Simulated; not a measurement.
# Cs4La4Zn4Te12, r2SCAN: a self-consistent calculation at fixed positions

Program: an electronic-structure code (development build), plane waves with its own PAW datasets. The cell is strained, with displaced atoms. It was generated, and needn't be a real material.

## Input

Lengths are in Å, energies in eV and positions fractional. Keys for the starting density, mixing and convergence are left out.

```yaml
crystal:
  lattice:
    - [8.932199, -0.00765, -0.019019]
    - [2.240057, -8.315305, 0.055063]
    - [0.025334, 0.086993, -12.041524]
  atoms:
    - { symbol: Cs, position: [0.382996, 0.511538, 0.749403] }
    - { symbol: Cs, position: [0.856232, 0.536636, 0.75347] }
    - { symbol: Cs, position: [0.128775, 0.492232, 0.246629] }
    - { symbol: Cs, position: [0.636742, 0.498839, 0.237959] }
    - { symbol: La, position: [0.994001, 0.013878, 0.991646] }
    - { symbol: La, position: [0.492335, 0.002619, 0.995323] }
    - { symbol: La, position: [0.005326, 0.006398, 0.485134] }
    - { symbol: La, position: [0.515784, 0.998016, 0.50823] }
    - { symbol: Zn, position: [0.218715, 0.086115, 0.74371] }
    - { symbol: Zn, position: [0.744261, 0.075883, 0.745357] }
    - { symbol: Zn, position: [0.270333, 0.937515, 0.258196] }
    - { symbol: Zn, position: [0.772071, 0.921979, 0.261727] }
    - { symbol: Te, position: [0.186992, 0.258373, 0.93167] }
    - { symbol: Te, position: [0.692329, 0.238628, 0.933974] }
    - { symbol: Te, position: [0.312928, 0.751129, 0.431564] }
    - { symbol: Te, position: [0.788962, 0.74304, 0.431109] }
    - { symbol: Te, position: [0.301949, 0.75161, 0.074751] }
    - { symbol: Te, position: [0.817638, 0.739134, 0.078924] }
    - { symbol: Te, position: [0.183133, 0.257999, 0.572752] }
    - { symbol: Te, position: [0.685605, 0.238788, 0.56397] }
    - { symbol: Te, position: [0.036959, 0.885141, 0.746633] }
    - { symbol: Te, position: [0.524857, 0.876707, 0.747193] }
    - { symbol: Te, position: [0.448504, 0.11309, 0.250786] }
    - { symbol: Te, position: [0.975794, 0.109128, 0.251778] }
kpoints:
  mp_grid: { grid: [2, 2, 2], shift: [0.0, 0.0, 0.0] }
magnetization:
  spin_polarized: false
scf:
  occupations: { method: fermi_dirac }
  lower_state_search: "off"
hamiltonian:
  pseudopotentials: { kind: paw }
  xc: r2scan
basis:
  ecutwfc: 500
```

## Result

- Free energy: -145074.3397 eV per cell, -6044.7642 eV per atom (its zero depends on the PAW datasets)
- Energy extrapolated to zero smearing: -145074.3397 eV per cell
- Valence electrons: 320
- k-points at the start of the run: 8
- Spin: not polarised

Electrons near each atom are the smooth valence density's integral over a sphere (radii in Å: Cs 1.40, La 1.40, Zn 1.40, Te 1.40). The spheres may overlap, only waves up to 11 Å⁻¹ are summed, and the values aren't ionic charges.

| Atom | Electrons |
|---|---|
| Cs 1 | 6.69 |
| Cs 2 | 6.69 |
| Cs 3 | 6.70 |
| Cs 4 | 6.70 |
| La 5 | 8.17 |
| La 6 | 8.13 |
| La 7 | 8.18 |
| La 8 | 8.23 |
| Zn 9 | 11.25 |
| Zn 10 | 11.19 |
| Zn 11 | 11.37 |
| Zn 12 | 11.18 |
| Te 13 | 14.24 |
| Te 14 | 14.29 |
| Te 15 | 14.24 |
| Te 16 | 14.27 |
| Te 17 | 14.22 |
| Te 18 | 14.21 |
| Te 19 | 14.24 |
| Te 20 | 14.28 |
| Te 21 | 14.26 |
| Te 22 | 14.24 |
| Te 23 | 14.27 |
| Te 24 | 14.29 |

Long-wave Fourier components of the smooth valence density, as the integral over the cell of the density times exp(-iG·r), in electrons:

| h k l | d, Å | Re | Im |
|---|---|---|---|
| 0 0 1 | 12.040 | -2.71 | -1.33 |
| 1 0 0 | 8.623 | 1.59 | -1.40 |
| 0 1 0 | 8.313 | 90.8 | 0.55 |
| 1 0 1 | 7.037 | 1.81 | -2.27 |
| 1 0 -1 | 6.984 | 4.04 | -1.10 |
| 1 1 0 | 6.961 | -2.24 | -5.16 |
| 0 1 -1 | 6.887 | -32.4 | -1.55 |
| 0 1 1 | 6.795 | 25.2 | -2.02 |
| 1 1 -1 | 6.041 | 3.15 | -1.39 |
| 0 0 2 | 6.020 | -21.4 | -0.46 |
| 1 1 1 | 6.011 | -1.15 | 3.73 |
| 1 -1 0 | 5.330 | 4.32 | 1.98 |
| 1 0 2 | 4.954 | -4.09 | 3.91 |
| 1 0 -2 | 4.918 | -0.99 | 3.14 |

This state isn't known to be the ground state.
